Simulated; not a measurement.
# Ge2Li2Al2, PBE with spin-orbit coupling: a self-consistent calculation at fixed positions

Program: an electronic-structure code (development build), plane waves with its own PAW datasets. The cell is strained, with displaced atoms. It was generated, and needn't be a real material.

## Input

Lengths are in Å, energies in eV and positions fractional. Keys for the starting density, mixing and convergence are left out.

```yaml
crystal:
  lattice:
    - [-2.943146, 5.863484, 2.783941]
    - [2.859496, -0.083828, 2.867947]
    - [2.812493, 2.884829, -0.036826]
  atoms:
    - { symbol: Ge, position: [0.242459, 0.805657, 0.412213] }
    - { symbol: Ge, position: [0.743938, 0.22281, 0.560773] }
    - { symbol: Li, position: [0.367986, 0.111024, 0.712747] }
    - { symbol: Li, position: [0.853345, 0.636208, 0.735779] }
    - { symbol: Al, position: [0.168451, 0.359208, 0.260408] }
    - { symbol: Al, position: [0.661318, 0.92084, 0.13719] }
kpoints:
  mp_grid: { grid: [3, 5, 5], shift: [0.0, 0.0, 0.0] }
magnetization:
  noncollinear: true
  spin_orbit: true
scf:
  occupations: { method: fermi_dirac }
hamiltonian:
  pseudopotentials: { kind: paw_fr }
  xc: pbe
basis:
  ecutwfc: 420
```

## Result

- Free energy: -10072.0364 eV per cell, -1678.6727 eV per atom (its zero depends on the PAW datasets)
- Energy extrapolated to zero smearing: -10072.0209 eV per cell
- Valence electrons: 40
- k-points at the start of the run: 38
- Spin: spinor wavefunctions, with every site's spin moment under 0.01 μB

Electrons near each atom are the smooth valence density's integral over a sphere (radii in Å: Ge 1.40, Li 1.40, Al 1.40). The spheres may overlap, only waves up to 11 Å⁻¹ are summed, and the values aren't ionic charges.

| Atom | Electrons |
|---|---|
| Ge 1 | 13.46 |
| Ge 2 | 13.51 |
| Li 3 | 3.16 |
| Li 4 | 3.21 |
| Al 5 | 2.39 |
| Al 6 | 2.62 |

Long-wave Fourier components of the smooth valence density, as the integral over the cell of the density times exp(-iG·r), in electrons:

| h k l | d, Å | Re | Im |
|---|---|---|---|
| 1 0 0 | 6.661 | -0.15 | 0.14 |
| 1 0 1 | 3.511 | -10.1 | -0.72 |
| 0 1 0 | 3.497 | 5.94 | -0.50 |
| 0 1 1 | 3.418 | 3.98 | 0.58 |
| 1 -1 0 | 3.395 | -19.5 | -5.15 |
| 2 0 0 | 3.331 | -22.0 | 0.85 |
| 0 0 1 | 3.323 | -18.6 | 1.16 |
| 1 1 1 | 3.267 | -19.0 | -3.19 |
| 2 0 1 | 2.927 | 12.6 | 1.75 |
| 1 1 0 | 2.865 | 14.0 | -0.95 |
| 1 -1 -1 | 2.856 | 14.3 | 1.53 |
| 2 -1 0 | 2.703 | -4.43 | -0.50 |
| 1 0 -1 | 2.625 | 8.37 | 0.19 |
| 2 1 1 | 2.610 | -3.85 | -0.63 |

This state isn't known to be the ground state.
